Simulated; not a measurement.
# La4Fe4O6Se4, PBE +U: a self-consistent calculation at fixed positions

Program: an electronic-structure code (development build), plane waves with its own PAW datasets. The cell is a known structure type with other elements put in, at an estimated volume. It was generated, and needn't be a real material.

## Input

Lengths are in Å, energies in eV and positions fractional. Keys for the starting density, mixing and convergence are left out.

```yaml
crystal:
  lattice:
    - [4.09271204, 4.09271204, 0.0]
    - [-4.09271204, 4.09271204, 0.0]
    - [2.04635602, 2.04635602, -9.2640222]
  atoms:
    - { symbol: La, position: [0.18344, 0.5, 0.63312] }
    - { symbol: La, position: [0.68344, 0.0, 0.63312] }
    - { symbol: La, position: [0.31656, 0.0, 0.36688] }
    - { symbol: La, position: [0.81656, 0.5, 0.36688] }
    - { symbol: Fe, position: [0.25, 0.75, 0.0] }
    - { symbol: Fe, position: [0.75, 0.25, 0.0] }
    - { symbol: Fe, position: [0.25, 0.25, 0.0] }
    - { symbol: Fe, position: [0.75, 0.75, 0.0] }
    - { symbol: O, position: [0.0, 0.25, 0.5] }
    - { symbol: O, position: [0.5, 0.75, 0.5] }
    - { symbol: O, position: [0.0, 0.75, 0.5] }
    - { symbol: O, position: [0.5, 0.25, 0.5] }
    - { symbol: O, position: [0.0, 0.5, 0.0] }
    - { symbol: O, position: [0.5, 0.0, 0.0] }
    - { symbol: Se, position: [0.09516, 0.0, 0.80968] }
    - { symbol: Se, position: [0.59516, 0.5, 0.80968] }
    - { symbol: Se, position: [0.40484, 0.5, 0.19032] }
    - { symbol: Se, position: [0.90484, 0.0, 0.19032] }
kpoints:
  mp_grid: { grid: [3, 3, 2], shift: [0.0, 0.0, 0.0] }
magnetization:
  spin_polarized: true
scf:
  occupations: { method: fermi_dirac }
hamiltonian:
  pseudopotentials: { kind: paw }
  xc: pbe
  hubbard:
    projectors: atomic
    sites: [{ species: Fe, l: d, u: 5.73, j: 0.92 }]
basis:
  ecutwfc: 420
```

## Result

- Free energy: -68217.5098 eV per cell, -3789.8617 eV per atom (its zero depends on the PAW datasets)
- Energy extrapolated to zero smearing: -68217.5097 eV per cell
- Valence electrons: 208
- k-points at the start of the run: 10 (the crystal's symmetry wasn't imposed)
- Spin: collinear

Electrons near each atom are the smooth valence density's integral over a sphere (radii in Å: La 1.40, Fe 1.40, O 0.95, Se 1.40). The spheres may overlap, only waves up to 11 Å⁻¹ are summed, and the values aren't ionic charges. The spin moments are the program's own, from other spheres that don't overlap.

| Atom | Electrons | Spin moment, μB |
|---|---|---|
| La 1 | 8.25 | 0.00 |
| La 2 | 8.25 | 0.00 |
| La 3 | 8.25 | 0.00 |
| La 4 | 8.25 | 0.00 |
| Fe 5 | 15.36 | -3.25 |
| Fe 6 | 15.36 | 3.25 |
| Fe 7 | 15.36 | -3.25 |
| Fe 8 | 15.36 | 3.25 |
| O 9 | 5.70 | 0.00 |
| O 10 | 5.70 | 0.00 |
| O 11 | 5.70 | 0.00 |
| O 12 | 5.70 | 0.00 |
| O 13 | 5.71 | 0.00 |
| O 14 | 5.71 | 0.00 |
| Se 15 | 15.16 | 0.00 |
| Se 16 | 15.16 | 0.00 |
| Se 17 | 15.16 | 0.00 |
| Se 18 | 15.16 | 0.00 |

Long-wave Fourier components of the smooth valence density, as its integral over the cell times exp(-iG·r), in electrons:

| h k l | d, Å | Re | Im |
|---|---|---|---|
| 0 0 1 | 9.264 | 45.7 | 0.00 |
| 0 0 2 | 4.632 | 44.4 | 0.00 |
| 1 1 0 | 3.996 | 22.4 | 0.00 |
| 1 1 1 | 3.996 | 22.4 | 0.00 |
| 1 -1 0 | 3.996 | 22.4 | 0.00 |
| 1 -1 1 | 3.996 | 22.4 | 0.00 |
| 1 1 2 | 3.412 | -1.36 | 0.00 |
| 1 1 -1 | 3.412 | -1.36 | 0.00 |
| 1 -1 2 | 3.412 | -1.36 | 0.00 |
| 1 -1 -1 | 3.412 | -1.36 | 0.00 |
| 0 0 3 | 3.088 | 9.83 | 0.00 |
| 0 2 0 | 2.894 | 4.43 | 0.00 |
| 2 0 1 | 2.894 | 4.36 | 0.00 |
| 0 2 1 | 2.762 | -11.7 | 0.00 |

This state isn't known to be the ground state.
